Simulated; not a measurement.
# Zn2Al4O8, a composed functional: a self-consistent calculation at fixed positions

Program: an electronic-structure code (development build), plane waves with its own PAW datasets. The cell is strained, with displaced atoms. It was generated, and needn't be a real material.

## Input

Lengths are in Å, energies in eV and positions fractional. Keys for the starting density, mixing and convergence are left out.

```yaml
crystal:
  lattice:
    - [-0.069532, 4.150179, 4.060707]
    - [4.050851, 0.001903, 3.989271]
    - [4.101803, 4.129696, -0.04905]
  atoms:
    - { symbol: Zn, position: [0.108022, 0.157906, 0.14232] }
    - { symbol: Zn, position: [0.917038, 0.889781, 0.850378] }
    - { symbol: Al, position: [0.502816, 0.507606, 0.478064] }
    - { symbol: Al, position: [0.981206, 0.483316, 0.517279] }
    - { symbol: Al, position: [0.519752, 0.457221, 0.994645] }
    - { symbol: Al, position: [0.484898, 0.980017, 0.525393] }
    - { symbol: O, position: [0.277261, 0.24424, 0.210754] }
    - { symbol: O, position: [0.311644, 0.732692, 0.738014] }
    - { symbol: O, position: [0.2718, 0.261165, 0.678022] }
    - { symbol: O, position: [0.739007, 0.27466, 0.735435] }
    - { symbol: O, position: [0.653791, 0.267298, 0.29125] }
    - { symbol: O, position: [0.742656, 0.735015, 0.751367] }
    - { symbol: O, position: [0.270586, 0.722224, 0.263141] }
    - { symbol: O, position: [0.746953, 0.734754, 0.291062] }
kpoints:
  mp_grid: { grid: [4, 4, 4], shift: [0.0, 0.0, 0.0] }
magnetization:
  spin_polarized: false
scf:
  occupations: { method: tetrahedron }
  lower_state_search: "off"
hamiltonian:
  pseudopotentials: { kind: paw }
  xc:
    exchange: { pbe: { weight: 1.0, kappa: 0.995, mu: 0.1851 } }
    correlation: pbe
basis:
  ecutwfc: 420
```

## Result

- Free energy: -13277.5942 eV per cell, -948.3996 eV per atom (its zero depends on the PAW datasets)
- Valence electrons: 84
- k-points at the start of the run: 36
- Spin: not polarised

Electrons near each atom are the smooth valence density's integral over a sphere (radii in Å: Zn 1.40, Al 1.40, O 0.95). The spheres may overlap, only waves up to 11 Å⁻¹ are summed, and the values aren't ionic charges.

| Atom | Electrons |
|---|---|
| Zn 1 | 12.62 |
| Zn 2 | 11.95 |
| Al 3 | 3.84 |
| Al 4 | 3.35 |
| Al 5 | 3.77 |
| Al 6 | 4.14 |
| O 7 | 5.99 |
| O 8 | 5.91 |
| O 9 | 5.84 |
| O 10 | 5.91 |
| O 11 | 5.90 |
| O 12 | 5.76 |
| O 13 | 5.75 |
| O 14 | 5.81 |

Long-wave Fourier components of the smooth valence density, as the integral over the cell of the density times exp(-iG·r), in electrons:

| h k l | d, Å | Re | Im |
|---|---|---|---|
| 1 0 0 | 4.796 | 5.42 | -1.54 |
| 0 0 1 | 4.764 | 4.29 | 0.38 |
| 1 1 1 | 4.688 | -6.83 | 3.25 |
| 0 1 0 | 4.684 | 6.29 | -2.18 |
| 1 0 1 | 4.139 | 0.23 | 0.33 |
| 0 1 1 | 4.110 | -3.31 | 0.53 |
| 1 1 0 | 4.048 | 1.75 | 0.33 |
| 1 0 -1 | 2.928 | 18.2 | -3.67 |
| 1 -1 0 | 2.923 | 17.8 | -1.25 |
| 1 1 2 | 2.910 | -17.8 | 7.30 |
| 2 1 1 | 2.902 | -17.8 | 6.44 |
| 0 1 -1 | 2.886 | 17.1 | -2.11 |
| 1 2 1 | 2.842 | -15.4 | 6.38 |
| 2 0 1 | 2.503 | -9.35 | 0.06 |

This state isn't known to be the ground state.
